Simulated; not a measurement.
# Ca4C7, PBE: a self-consistent calculation at fixed positions

Program: an electronic-structure code (development build), plane waves with its own PAW datasets. The cell is a crystal's, with a point defect. It was generated, and needn't be a real material.

## Input

Lengths are in Å, energies in eV and positions fractional. Keys for the starting density, mixing and convergence are left out.

```yaml
crystal:
  lattice:
    - [5.907416, 0.024865, -0.010595]
    - [0.024865, 5.851063, 0.021864]
    - [-0.010595, 0.021864, 5.900764]
  atoms:
    - { symbol: Ca, position: [0.259257, 0.255836, 0.263179] }
    - { symbol: Ca, position: [0.754933, 0.752755, 0.242375] }
    - { symbol: Ca, position: [0.263273, 0.74735, 0.769611] }
    - { symbol: Ca, position: [0.736177, 0.2424, 0.744558] }
    - { symbol: C, position: [0.924378, 0.906912, 0.913612] }
    - { symbol: C, position: [0.096943, 0.108303, 0.895976] }
    - { symbol: C, position: [0.895105, 0.099932, 0.10545] }
    - { symbol: C, position: [0.092623, 0.895171, 0.084311] }
    - { symbol: C, position: [0.426836, 0.398243, 0.595672] }
    - { symbol: C, position: [0.599856, 0.392358, 0.398703] }
    - { symbol: C, position: [0.416677, 0.59861, 0.390845] }
kpoints:
  mp_grid: { grid: [3, 3, 3], shift: [0.0, 0.5, 0.0] }
magnetization:
  spin_polarized: false
scf:
  occupations: { method: fermi_dirac }
  lower_state_search: "off"
hamiltonian:
  pseudopotentials: { kind: paw }
  xc: pbe
basis:
  ecutwfc: 420
```

## Result

- Free energy: -9013.6103 eV per cell, -819.4191 eV per atom (its zero depends on the PAW datasets)
- Energy extrapolated to zero smearing: -9013.4948 eV per cell
- Valence electrons: 68
- k-points at the start of the run: 14
- Spin: not polarised

Electrons near each atom are the smooth valence density's integral over a sphere (radii in Å: Ca 1.40, C 1.06). The spheres may overlap, only waves up to 11 Å⁻¹ are summed, and the values aren't ionic charges.

| Atom | Electrons |
|---|---|
| Ca 1 | 8.69 |
| Ca 2 | 8.68 |
| Ca 3 | 8.61 |
| Ca 4 | 8.72 |
| C 5 | 4.50 |
| C 6 | 4.03 |
| C 7 | 3.99 |
| C 8 | 4.35 |
| C 9 | 3.97 |
| C 10 | 3.99 |
| C 11 | 3.85 |

Long-wave Fourier components of the smooth valence density, as its integral over the cell times exp(-iG·r), in electrons:

| h k l | d, Å | Re | Im |
|---|---|---|---|
| 1 0 0 | 5.907 | 0.99 | -1.53 |
| 0 0 1 | 5.901 | 3.56 | -2.46 |
| 0 1 0 | 5.851 | 2.94 | -2.52 |
| 1 0 -1 | 4.182 | 13.5 | -0.24 |
| 1 1 0 | 4.175 | 16.3 | 4.19 |
| 0 1 1 | 4.170 | 15.6 | 5.84 |
| 1 0 1 | 4.167 | 16.5 | 1.26 |
| 1 -1 0 | 4.139 | 13.1 | -0.56 |
| 0 1 -1 | 4.139 | 12.7 | 1.84 |
| 1 1 1 | 3.412 | 0.91 | 18.3 |
| 1 1 -1 | 3.404 | 2.20 | -21.5 |
| 1 -1 -1 | 3.401 | 1.32 | 22.2 |
| 1 -1 1 | 3.376 | 1.47 | -21.3 |
| 2 0 0 | 2.954 | -15.9 | 2.51 |

This state isn't known to be the ground state.
